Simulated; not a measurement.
# Si3O6, r2SCAN: a self-consistent calculation at fixed positions

Program: an electronic-structure code (development build), plane waves with its own PAW datasets. The cell matches entry 1532512 of the Crystallography Open Database, at 1.026 times its volume per atom.

## Input

Lengths are in Å, energies in eV and positions fractional. Keys for the starting density, mixing and convergence are left out.

```yaml
crystal:
  lattice:
    - [4.93266579, 0.0, 0.0]
    - [-2.46633289, 4.27181059, 0.0]
    - [0.0, 0.0, 5.43384843]
  atoms:
    - { symbol: Si, position: [0.4677, 0.0, 0.6667] }
    - { symbol: Si, position: [0.0, 0.4677, 0.33337] }
    - { symbol: Si, position: [0.5323, 0.5323, 3.0e-05] }
    - { symbol: O, position: [0.4132, 0.2708, 0.7836] }
    - { symbol: O, position: [0.7292, 0.1424, 0.45027] }
    - { symbol: O, position: [0.8576, 0.5868, 0.11693] }
    - { symbol: O, position: [0.2708, 0.4132, 0.2164] }
    - { symbol: O, position: [0.1424, 0.7292, 0.54973] }
    - { symbol: O, position: [0.5868, 0.8576, 0.88307] }
kpoints:
  mp_grid: { grid: [4, 4, 4], shift: [0.0, 0.0, 0.0] }
magnetization:
  spin_polarized: false
scf:
  occupations: { method: cold, width: 0.0464 }
  lower_state_search: "off"
hamiltonian:
  pseudopotentials: { kind: paw }
  xc: r2scan
basis:
  ecutwfc: 500
```

## Result

- Free energy: -5340.2803 eV per cell, -593.3645 eV per atom (its zero depends on the PAW datasets)
- Energy extrapolated to zero smearing: -5340.2803 eV per cell
- Valence electrons: 48
- k-points at the start of the run: 14
- Spin: not polarised

Electrons near each atom are the smooth valence density's integral over a sphere (radii in Å: Si 1.40, O 0.95). The spheres may overlap, only waves up to 11 Å⁻¹ are summed, and the values aren't ionic charges.

| Atom | Electrons |
|---|---|
| Si 1 | 7.24 |
| Si 2 | 7.23 |
| Si 3 | 7.24 |
| O 4 | 6.01 |
| O 5 | 6.01 |
| O 6 | 6.01 |
| O 7 | 6.01 |
| O 8 | 6.01 |
| O 9 | 6.01 |

Long-wave Fourier components of the smooth valence density, as its integral over the cell times exp(-iG·r), in electrons:

| h k l | d, Å | Re | Im |
|---|---|---|---|
| 1 -1 0 | 4.272 | -5.48 | 0.00 |
| 0 1 0 | 4.272 | -5.48 | 0.00 |
| 1 0 0 | 4.272 | -5.48 | 0.00 |
| 1 0 1 | 3.358 | -3.80 | -6.58 |
| 1 0 -1 | 3.358 | -6.68 | 11.6 |
| 1 -1 1 | 3.358 | 13.4 | 0.00 |
| 1 -1 -1 | 3.358 | 7.60 | 0.00 |
| 0 1 1 | 3.358 | -6.68 | 11.6 |
| 0 1 -1 | 3.358 | -3.80 | -6.58 |
| 1 -2 0 | 2.466 | -5.41 | 9.88 |
| 2 -1 0 | 2.466 | -5.41 | -9.88 |
| 1 1 0 | 2.466 | -5.41 | 9.88 |
| 0 1 2 | 2.292 | 8.02 | 13.9 |
| 0 1 -2 | 2.292 | 0.85 | -1.48 |

This state isn't known to be the ground state.
